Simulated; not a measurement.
# Nb4Se8Ga, r2SCAN: a self-consistent calculation at fixed positions

Program: an electronic-structure code (development build), plane waves with its own PAW datasets. The cell is strained, with displaced atoms. It was generated, and needn't be a real material.

## Input

Lengths are in Å, energies in eV and positions fractional. Keys for the starting density, mixing and convergence are left out.

```yaml
crystal:
  lattice:
    - [0.071098, 5.384736, 5.47298]
    - [5.273955, -0.029446, 5.573524]
    - [5.112367, 5.323692, 0.132143]
  atoms:
    - { symbol: Nb, position: [0.39967, 0.388737, 0.397643] }
    - { symbol: Nb, position: [0.818375, 0.390032, 0.394514] }
    - { symbol: Nb, position: [0.403862, 0.394494, 0.809993] }
    - { symbol: Nb, position: [0.406315, 0.805028, 0.39174] }
    - { symbol: Se, position: [0.631455, 0.638936, 0.640942] }
    - { symbol: Se, position: [0.097076, 0.636555, 0.631573] }
    - { symbol: Se, position: [0.630568, 0.636004, 0.096973] }
    - { symbol: Se, position: [0.633076, 0.096172, 0.639863] }
    - { symbol: Se, position: [0.135031, 0.14564, 0.135291] }
    - { symbol: Se, position: [0.59284, 0.135277, 0.131294] }
    - { symbol: Se, position: [0.138572, 0.125858, 0.594876] }
    - { symbol: Se, position: [0.127834, 0.605381, 0.130009] }
    - { symbol: Ga, position: [0.001784, 0.988595, 0.002534] }
kpoints:
  mp_grid: { grid: [3, 3, 3], shift: [0.5, 0.0, 0.0] }
magnetization:
  spin_polarized: false
scf:
  occupations: { method: gaussian, width: 0.1259 }
  lower_state_search: "off"
hamiltonian:
  pseudopotentials: { kind: paw }
  xc: r2scan
basis:
  ecutwfc: 500
```

## Result

- Free energy: -65881.5478 eV per cell, -5067.8114 eV per atom (its zero depends on the PAW datasets)
- Energy extrapolated to zero smearing: -65881.5136 eV per cell
- Valence electrons: 193
- k-points at the start of the run: 14
- Spin: not polarised

Electrons near each atom are the smooth valence density's integral over a sphere (radii in Å: Nb 1.40, Se 1.40, Ga 1.40). The spheres may overlap, only waves up to 11 Å⁻¹ are summed, and the values aren't ionic charges.

| Atom | Electrons |
|---|---|
| Nb 1 | 11.19 |
| Nb 2 | 11.21 |
| Nb 3 | 11.25 |
| Nb 4 | 11.24 |
| Se 5 | 15.13 |
| Se 6 | 15.14 |
| Se 7 | 15.21 |
| Se 8 | 15.18 |
| Se 9 | 15.11 |
| Se 10 | 15.12 |
| Se 11 | 15.11 |
| Se 12 | 15.13 |
| Ga 13 | 11.96 |

Long-wave Fourier components of the smooth valence density, as its integral over the cell times exp(-iG·r), in electrons:

| h k l | d, Å | Re | Im |
|---|---|---|---|
| 0 1 0 | 6.261 | -9.30 | -8.54 |
| 1 1 1 | 6.211 | -11.3 | 11.7 |
| 1 0 0 | 6.102 | -11.2 | -9.42 |
| 0 0 1 | 6.008 | -9.04 | -9.11 |
| 1 1 0 | 5.453 | 8.25 | 0.66 |
| 1 0 1 | 5.368 | 8.14 | -0.87 |
| 0 1 1 | 5.153 | 7.11 | 1.31 |
| 2 1 1 | 3.838 | 14.1 | 1.29 |
| 1 2 1 | 3.830 | 14.2 | 5.53 |
| 0 1 -1 | 3.813 | 13.5 | 0.28 |
| 1 -1 0 | 3.750 | 13.5 | -1.45 |
| 1 1 2 | 3.686 | 14.1 | 2.92 |
| 1 0 -1 | 3.666 | 13.5 | 1.73 |
| 2 2 1 | 3.308 | 17.0 | 11.7 |

This state isn't known to be the ground state.
